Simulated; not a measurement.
# Ca4Mo4Zn2, r2SCAN: a self-consistent calculation at fixed positions

Program: an electronic-structure code (development build), plane waves with its own PAW datasets. The cell is a known structure type with other elements put in, then strained and with its atoms displaced. It was generated, and needn't be a real material.

## Input

Lengths are in Å, energies in eV and positions fractional. Keys for the starting density, mixing and convergence are left out.

```yaml
crystal:
  lattice:
    - [-0.002189, -0.104335, 6.189076]
    - [6.379568, -3.252539, 3.146224]
    - [6.433831, 3.354873, -3.150669]
  atoms:
    - { symbol: Ca, position: [0.298709, 0.06676, 0.637611] }
    - { symbol: Ca, position: [0.669878, 0.950525, 0.334317] }
    - { symbol: Ca, position: [0.186758, 0.681454, 0.059913] }
    - { symbol: Ca, position: [0.81504, 0.333505, 0.969127] }
    - { symbol: Mo, position: [0.277951, 0.838512, 0.413015] }
    - { symbol: Mo, position: [0.700489, 0.200349, 0.592166] }
    - { symbol: Mo, position: [0.200857, 0.427263, 0.800815] }
    - { symbol: Mo, position: [0.814228, 0.564339, 0.203308] }
    - { symbol: Zn, position: [0.218056, 0.48918, 0.462583] }
    - { symbol: Zn, position: [0.734928, 0.514603, 0.49204] }
kpoints:
  mp_grid: { grid: [4, 3, 3], shift: [0.0, 0.5, 0.0] }
magnetization:
  spin_polarized: false
scf:
  occupations: { method: fermi_dirac, width: 0.0436 }
  lower_state_search: "off"
hamiltonian:
  pseudopotentials: { kind: paw }
  xc: r2scan
basis:
  ecutwfc: 500
```

## Result

- Free energy: -33792.6657 eV per cell, -3379.2666 eV per atom (its zero depends on the PAW datasets)
- Energy extrapolated to zero smearing: -33792.5953 eV per cell
- Valence electrons: 120
- k-points at the start of the run: 19
- Spin: not polarised

Electrons near each atom are the smooth valence density's integral over a sphere (radii in Å: Ca 1.40, Mo 1.40, Zn 1.40). The spheres may overlap, only waves up to 11 Å⁻¹ are summed, and the values aren't ionic charges.

| Atom | Electrons |
|---|---|
| Ca 1 | 8.52 |
| Ca 2 | 8.45 |
| Ca 3 | 8.44 |
| Ca 4 | 8.46 |
| Mo 5 | 12.40 |
| Mo 6 | 12.49 |
| Mo 7 | 12.38 |
| Mo 8 | 12.68 |
| Zn 9 | 12.10 |
| Zn 10 | 11.81 |

Long-wave Fourier components of the smooth valence density, as its integral over the cell times exp(-iG·r), in electrons:

| h k l | d, Å | Re | Im |
|---|---|---|---|
| 0 1 1 | 6.406 | 20.1 | 2.73 |
| 0 0 1 | 5.834 | -28.0 | -5.14 |
| 0 1 0 | 5.760 | -25.3 | -2.00 |
| 1 0 -1 | 5.572 | 1.06 | 2.88 |
| 1 1 0 | 5.570 | -2.14 | -2.10 |
| 1 1 -1 | 4.558 | 6.89 | 0.53 |
| 1 0 0 | 4.408 | 3.32 | -1.12 |
| 1 0 -2 | 3.734 | -12.2 | -0.26 |
| 1 2 0 | 3.694 | 13.0 | -0.96 |
| 1 1 1 | 3.650 | -7.03 | 3.20 |
| 1 -1 -1 | 3.614 | 9.31 | 0.04 |
| 0 1 2 | 3.596 | -17.6 | -4.35 |
| 0 2 1 | 3.543 | -18.8 | -5.21 |
| 1 -1 -2 | 3.515 | 3.94 | -6.01 |

This state isn't known to be the ground state.
